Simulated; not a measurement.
# SmNi2Si2, PBE +U: a self-consistent calculation at fixed positions

Program: an electronic-structure code (development build), plane waves with its own PAW datasets. The cell matches entry 1537817 of the Crystallography Open Database, at 1.050 times its volume per atom.

## Input

Lengths are in Å, energies in eV and positions fractional. Keys for the starting density, mixing and convergence are left out.

```yaml
crystal:
  lattice:
    - [-2.03118644, 2.03118644, 4.86681825]
    - [2.03118644, -2.03118644, 4.86681825]
    - [2.03118644, 2.03118644, -4.86681825]
  atoms:
    - { symbol: Sm, position: [0.0, 0.0, 0.0] }
    - { symbol: Ni, position: [0.75, 0.25, 0.5] }
    - { symbol: Ni, position: [0.25, 0.75, 0.5] }
    - { symbol: Si, position: [0.368, 0.368, 0.0] }
    - { symbol: Si, position: [0.632, 0.632, 0.0] }
kpoints:
  mp_grid: { grid: [5, 5, 6], shift: [0.5, 0.5, 0.5] }
magnetization:
  spin_polarized: true
scf:
  occupations: { method: fermi_dirac }
hamiltonian:
  pseudopotentials: { kind: paw }
  xc: pbe
  hubbard:
    projectors: all-electron-ortho-atomic
    sites:
      - { species: Ni, l: d, u_eff: 5.01 }
      - { species: Sm, l: f, u_eff: 2.16 }
basis:
  ecutwfc: 420
```

## Result

- Free energy: -21194.0783 eV per cell, -4238.8157 eV per atom (its zero depends on the PAW datasets)
- Energy extrapolated to zero smearing: -21194.0042 eV per cell
- Valence electrons: 60
- k-points at the start of the run: 75 (the crystal's symmetry wasn't imposed)
- Spin: collinear
- Total spin moment of the cell: about 5.8 μB

Electrons near each atom are the smooth valence density's integral over a sphere (radii in Å: Sm 1.40, Ni 1.38, Si 1.40). The spheres may overlap, only waves up to 11 Å⁻¹ are summed, and the values aren't ionic charges. The spin moments are the program's own, from other spheres that don't overlap.

| Atom | Electrons | Spin moment, μB |
|---|---|---|
| Sm 1 | 13.70 | 5.46 |
| Ni 2 | 17.93 | 0.04 |
| Ni 3 | 17.93 | 0.04 |
| Si 4 | 3.53 | 0.00 |
| Si 5 | 3.53 | 0.00 |

Long-wave Fourier components of the smooth valence density, as its integral over the cell times exp(-iG·r), in electrons:

| h k l | d, Å | Re | Im |
|---|---|---|---|
| 1 1 -1 | 4.867 | -20.4 | 0.00 |
| 0 1 0 | 3.749 | 8.08 | 0.00 |
| 0 1 -1 | 3.749 | 8.08 | 0.00 |
| 1 0 0 | 3.749 | 8.08 | 0.00 |
| 1 0 -1 | 3.749 | 8.08 | 0.00 |
| 0 0 1 | 2.873 | -16.7 | 0.00 |
| 1 -1 0 | 2.873 | -16.7 | 0.00 |
| 1 2 -2 | 2.535 | 8.13 | 0.00 |
| 1 2 -1 | 2.535 | 8.13 | 0.00 |
| 2 1 -2 | 2.535 | 8.13 | 0.00 |
| 2 1 -1 | 2.535 | 8.13 | 0.00 |
| 0 2 -1 | 2.474 | 31.5 | 0.00 |
| 1 1 0 | 2.474 | 31.5 | 0.00 |
| 1 1 -2 | 2.474 | 31.5 | 0.00 |

This state isn't known to be the ground state. An open f shell has many self-consistent states, and a run often ends in a higher one.
